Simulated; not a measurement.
# TmB2Ni3, r2SCAN: a self-consistent calculation at fixed positions

Program: an electronic-structure code (development build), plane waves with its own PAW datasets. The cell is a known structure type with other elements put in, then strained and with its atoms displaced. It was generated, and needn't be a real material.

## Input

Lengths are in Å, energies in eV and positions fractional. Keys for the starting density, mixing and convergence are left out.

```yaml
crystal:
  lattice:
    - [2.433604, 4.236047, -0.024121]
    - [-2.404954, 4.219506, -0.027159]
    - [0.001838, -0.017909, 2.938935]
  atoms:
    - { symbol: Tm, position: [0.006908, 0.002243, 0.993684], spin: 2.0 }
    - { symbol: B, position: [0.319451, 0.355789, 0.008929] }
    - { symbol: B, position: [0.683046, 0.648329, 0.010334] }
    - { symbol: Ni, position: [0.47477, 0.500472, 0.489793], spin: -2.0 }
    - { symbol: Ni, position: [0.50522, 0.017798, 0.492701], spin: 2.0 }
    - { symbol: Ni, position: [0.008398, 0.501307, 0.480113], spin: -2.0 }
kpoints:
  mp_grid: { grid: [4, 4, 6], shift: [0.0, 0.5, 0.0] }
magnetization:
  spin_polarized: true
scf:
  occupations: { method: gaussian, width: 0.1465 }
hamiltonian:
  pseudopotentials: { kind: paw }
  xc: r2scan
basis:
  ecutwfc: 500
```

## Result

- Free energy: -30773.7457 eV per cell, -5128.9576 eV per atom (its zero depends on the PAW datasets)
- Energy extrapolated to zero smearing: -30773.7178 eV per cell
- Valence electrons: 83
- k-points at the start of the run: 48
- Spin: collinear
- Total spin moment of the cell: about 1.8 μB

Electrons near each atom are the smooth valence density's integral over a sphere (radii in Å: Tm 1.40, B 1.15, Ni 1.38). The spheres may overlap, only waves up to 11 Å⁻¹ are summed, and the values aren't ionic charges. The spin moments are the program's own, from other spheres that don't overlap.

| Atom | Electrons | Spin moment, μB |
|---|---|---|
| Tm 1 | 21.05 | 1.70 |
| B 2 | 3.48 | 0.00 |
| B 3 | 3.09 | 0.00 |
| Ni 4 | 18.70 | 0.01 |
| Ni 5 | 18.48 | 0.01 |
| Ni 6 | 18.77 | 0.01 |

Long-wave Fourier components of the smooth valence density, as its integral over the cell times exp(-iG·r), in electrons:

| h k l | d, Å | Re | Im |
|---|---|---|---|
| 1 1 0 | 4.228 | 1.04 | 4.59 |
| 1 0 0 | 4.212 | 1.45 | -3.56 |
| 0 1 0 | 4.187 | 0.41 | -1.79 |
| 0 0 1 | 2.939 | -22.1 | -2.77 |
| 2 1 0 | 2.443 | 3.71 | -5.97 |
| 1 2 0 | 2.428 | 3.68 | -0.64 |
| 1 1 -1 | 2.427 | 24.4 | -7.01 |
| 1 -1 0 | 2.419 | 3.04 | 1.14 |
| 1 0 -1 | 2.416 | 24.9 | 1.14 |
| 0 1 -1 | 2.414 | 24.5 | -1.34 |
| 1 0 1 | 2.405 | 24.5 | 1.93 |
| 1 1 1 | 2.399 | 24.9 | -3.18 |
| 0 1 1 | 2.397 | 24.3 | 3.36 |
| 2 2 0 | 2.114 | 43.0 | -2.46 |

This state isn't known to be the ground state. An open f shell has many self-consistent states, and a run often ends in a higher one.
